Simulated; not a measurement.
# Y2Ni2Ga4, PBE: a self-consistent calculation at fixed positions

Program: an electronic-structure code (development build), plane waves with its own PAW datasets. The cell is a known structure type with other elements put in, then strained and with its atoms displaced. It was generated, and needn't be a real material.

## Input

Lengths are in Å, energies in eV and positions fractional. Keys for the starting density, mixing and convergence are left out.

```yaml
crystal:
  lattice:
    - [4.024854, 0.095328, 0.020064]
    - [1.89069, -5.146065, -0.154356]
    - [-0.034409, -0.220768, -7.040653]
  atoms:
    - { symbol: "Y", position: [0.438333, 0.137219, 0.252861] }
    - { symbol: "Y", position: [0.552248, 0.888349, 0.753162] }
    - { symbol: Ni, position: [0.280654, 0.450114, 0.740615] }
    - { symbol: Ni, position: [0.703427, 0.574303, 0.246935] }
    - { symbol: Ga, position: [0.163406, 0.674966, 0.440052] }
    - { symbol: Ga, position: [0.832397, 0.326083, 0.946463] }
    - { symbol: Ga, position: [0.830104, 0.308697, 0.5706] }
    - { symbol: Ga, position: [0.150545, 0.693889, 0.055468] }
kpoints:
  mp_grid: { grid: [5, 4, 3], shift: [0.5, 0.0, 0.0] }
magnetization:
  spin_polarized: false
scf:
  occupations: { method: methfessel_paxton, width: 0.0483 }
  lower_state_search: "off"
hamiltonian:
  pseudopotentials: { kind: paw }
  xc: pbe
basis:
  ecutwfc: 420
```

## Result

- Free energy: -34513.6967 eV per cell, -4314.2121 eV per atom (its zero depends on the PAW datasets)
- Energy extrapolated to zero smearing: -34513.6967 eV per cell
- Valence electrons: 110
- k-points at the start of the run: 31
- Spin: not polarised

Electrons near each atom are the smooth valence density's integral over a sphere (radii in Å: Y 1.40, Ni 1.38, Ga 1.40). The spheres may overlap, only waves up to 11 Å⁻¹ are summed, and the values aren't ionic charges.

| Atom | Electrons |
|---|---|
| Y 1 | 8.84 |
| Y 2 | 8.84 |
| Ni 3 | 17.85 |
| Ni 4 | 17.83 |
| Ga 5 | 12.17 |
| Ga 6 | 12.16 |
| Ga 7 | 12.15 |
| Ga 8 | 12.14 |

Long-wave Fourier components of the smooth valence density, as its integral over the cell times exp(-iG·r), in electrons:

| h k l | d, Å | Re | Im |
|---|---|---|---|
| 0 0 1 | 7.030 | -0.04 | 0.58 |
| 0 1 0 | 5.182 | -36.8 | 1.48 |
| 0 1 1 | 4.302 | 16.4 | 0.95 |
| 0 1 -1 | 4.052 | -15.3 | 1.51 |
| 1 0 0 | 3.809 | 1.60 | 0.08 |
| 1 1 0 | 3.691 | 6.83 | 1.47 |
| 0 0 2 | 3.515 | -12.8 | -2.92 |
| 1 0 -1 | 3.393 | -10.7 | 0.69 |
| 1 0 1 | 3.308 | 12.7 | 2.85 |
| 1 1 1 | 3.289 | -12.2 | -1.08 |
| 1 1 -1 | 3.248 | 11.7 | -3.45 |
| 0 1 2 | 2.997 | 5.11 | 0.82 |
| 0 1 -2 | 2.828 | 8.91 | -1.96 |
| 1 -1 0 | 2.683 | -22.3 | 0.09 |

This state isn't known to be the ground state.
